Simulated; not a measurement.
# Cd5Pd5, BLYP: a self-consistent calculation at fixed positions

Program: an electronic-structure code (development build), plane waves with its own PAW datasets. The cell is a slab in vacuum. It was generated, and needn't be a real material.

## Input

Lengths are in Å, energies in eV and positions fractional. Keys for the starting density, mixing and convergence are left out.

```yaml
crystal:
  lattice:
    - [4.45128, 0.0, 0.0]
    - [0.100614, -2.948882, 0.0]
    - [0.0, 0.0, 23.538763]
  atoms:
    - { symbol: Cd, position: [0.777176, 0.03965, 0.050532] }
    - { symbol: Cd, position: [0.329201, 0.026875, 0.140822] }
    - { symbol: Cd, position: [0.921277, 0.158382, 0.242438] }
    - { symbol: Cd, position: [0.517948, 0.095062, 0.329907] }
    - { symbol: Cd, position: [0.038177, 0.204951, 0.434827] }
    - { symbol: Pd, position: [0.269148, 0.491758, 0.047348] }
    - { symbol: Pd, position: [0.873501, 0.520891, 0.14894] }
    - { symbol: Pd, position: [0.396008, 0.612575, 0.233406] }
    - { symbol: Pd, position: [0.986595, 0.622173, 0.333296] }
    - { symbol: Pd, position: [0.555692, 0.58397, 0.429492] }
kpoints:
  mp_grid: { grid: [4, 6, 1], shift: [0.5, 0.5, 0.0] }
magnetization:
  spin_polarized: false
scf:
  occupations: { method: methfessel_paxton, width: 0.0278 }
  lower_state_search: "off"
hamiltonian:
  pseudopotentials: { kind: paw }
  xc: blyp
basis:
  ecutwfc: 420
```

## Result

- Free energy: -76286.5107 eV per cell, -7628.6511 eV per atom (its zero depends on the PAW datasets)
- Energy extrapolated to zero smearing: -76286.5108 eV per cell
- Valence electrons: 190
- k-points at the start of the run: 12
- Spin: not polarised

Electrons near each atom are the smooth valence density's integral over a sphere (radii in Å: Cd 1.40, Pd 1.40). The spheres may overlap, only waves up to 11 Å⁻¹ are summed, and the values aren't ionic charges.

| Atom | Electrons |
|---|---|
| Cd 1 | 18.99 |
| Cd 2 | 19.25 |
| Cd 3 | 19.30 |
| Cd 4 | 19.14 |
| Cd 5 | 19.01 |
| Pd 6 | 17.44 |
| Pd 7 | 17.64 |
| Pd 8 | 17.62 |
| Pd 9 | 17.61 |
| Pd 10 | 17.43 |

Long-wave Fourier components of the smooth valence density, as its integral over the cell times exp(-iG·r), in electrons:

| h k l | d, Å | Re | Im |
|---|---|---|---|
| 0 0 1 | 23.539 | 9.08 | -127 |
| 0 0 2 | 11.769 | -10.2 | -3.26 |
| 0 0 3 | 7.846 | 6.31 | -40.7 |
| 0 0 4 | 5.885 | -6.19 | -2.60 |
| 0 0 5 | 4.708 | 6.39 | -30.2 |
| 1 0 0 | 4.449 | 6.69 | 0.72 |
| 1 0 1 | 4.371 | 0.21 | -8.70 |
| 1 0 -1 | 4.371 | -0.29 | -0.33 |
| 1 0 2 | 4.161 | -7.42 | -1.28 |
| 1 0 -2 | 4.161 | 7.21 | 2.41 |
| 0 0 6 | 3.923 | -9.75 | -0.98 |
| 1 0 3 | 3.870 | -3.94 | 7.54 |
| 1 0 -3 | 3.870 | -4.59 | 7.64 |
| 1 0 4 | 3.549 | 8.80 | 5.66 |

This state isn't known to be the ground state.
